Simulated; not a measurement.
# SiMn, PBE: a self-consistent calculation at fixed positions

Program: an electronic-structure code (development build), plane waves with its own PAW datasets. The system is an isolated atom, molecule or cluster in a periodic box.

## Input

Lengths are in Å, energies in eV and positions fractional. Keys for the starting density, mixing and convergence are left out.

```yaml
crystal:
  lattice:
    - [11.219259, 0.0, 0.0]
    - [0.0, 10.917298, 0.0]
    - [0.0, 0.0, 13.231525]
  atoms:
    - { symbol: Si, position: [0.04881, 0.658283, 0.575859] }
    - { symbol: Mn, position: [0.016812, 0.751203, 0.781988] }
kpoints:
  mp_grid: { grid: [1, 1, 1], shift: [0.0, 0.0, 0.0] }
magnetization:
  spin_polarized: false
scf:
  occupations: { method: fermi_dirac }
  lower_state_search: "off"
hamiltonian:
  pseudopotentials: { kind: paw }
  xc: pbe
basis:
  ecutwfc: 420
```

## Result

- Free energy: -4524.2970 eV per cell, -2262.1485 eV per atom (its zero depends on the PAW datasets)
- Energy extrapolated to zero smearing: -4524.0192 eV per cell
- Valence electrons: 19
- k-points at the start of the run: 1
- Spin: not polarised

Electrons near each atom are the smooth valence density's integral over a sphere (radii in Å: Si 1.40, Mn 1.40). The spheres may overlap, only waves up to 11 Å⁻¹ are summed, and the values aren't ionic charges.

| Atom | Electrons |
|---|---|
| Si 1 | 2.57 |
| Mn 2 | 13.74 |

Long-wave Fourier components of the smooth valence density, as its integral over the cell times exp(-iG·r), in electrons:

| h k l | d, Å | Re | Im |
|---|---|---|---|
| 0 0 1 | 13.232 | -0.49 | 16.1 |
| 1 0 0 | 11.219 | 17.9 | -2.64 |
| 0 1 0 | 10.917 | -1.90 | 17.5 |
| 1 0 1 | 8.557 | 1.81 | 15.9 |
| 1 0 -1 | 8.557 | -2.08 | -14.7 |
| 0 1 1 | 8.421 | -13.6 | -0.54 |
| 0 1 -1 | 8.421 | 16.8 | 1.01 |
| 1 1 0 | 7.824 | 0.69 | 17.0 |
| 1 -1 0 | 7.824 | -3.94 | -16.0 |
| 1 1 1 | 6.735 | -13.7 | 1.17 |
| 1 1 -1 | 6.735 | 15.7 | -1.08 |
| 1 -1 1 | 6.735 | 16.0 | -3.37 |
| 1 -1 -1 | 6.735 | -12.5 | 1.52 |
| 0 0 2 | 6.616 | -11.0 | 2.72 |

This state isn't known to be the ground state.
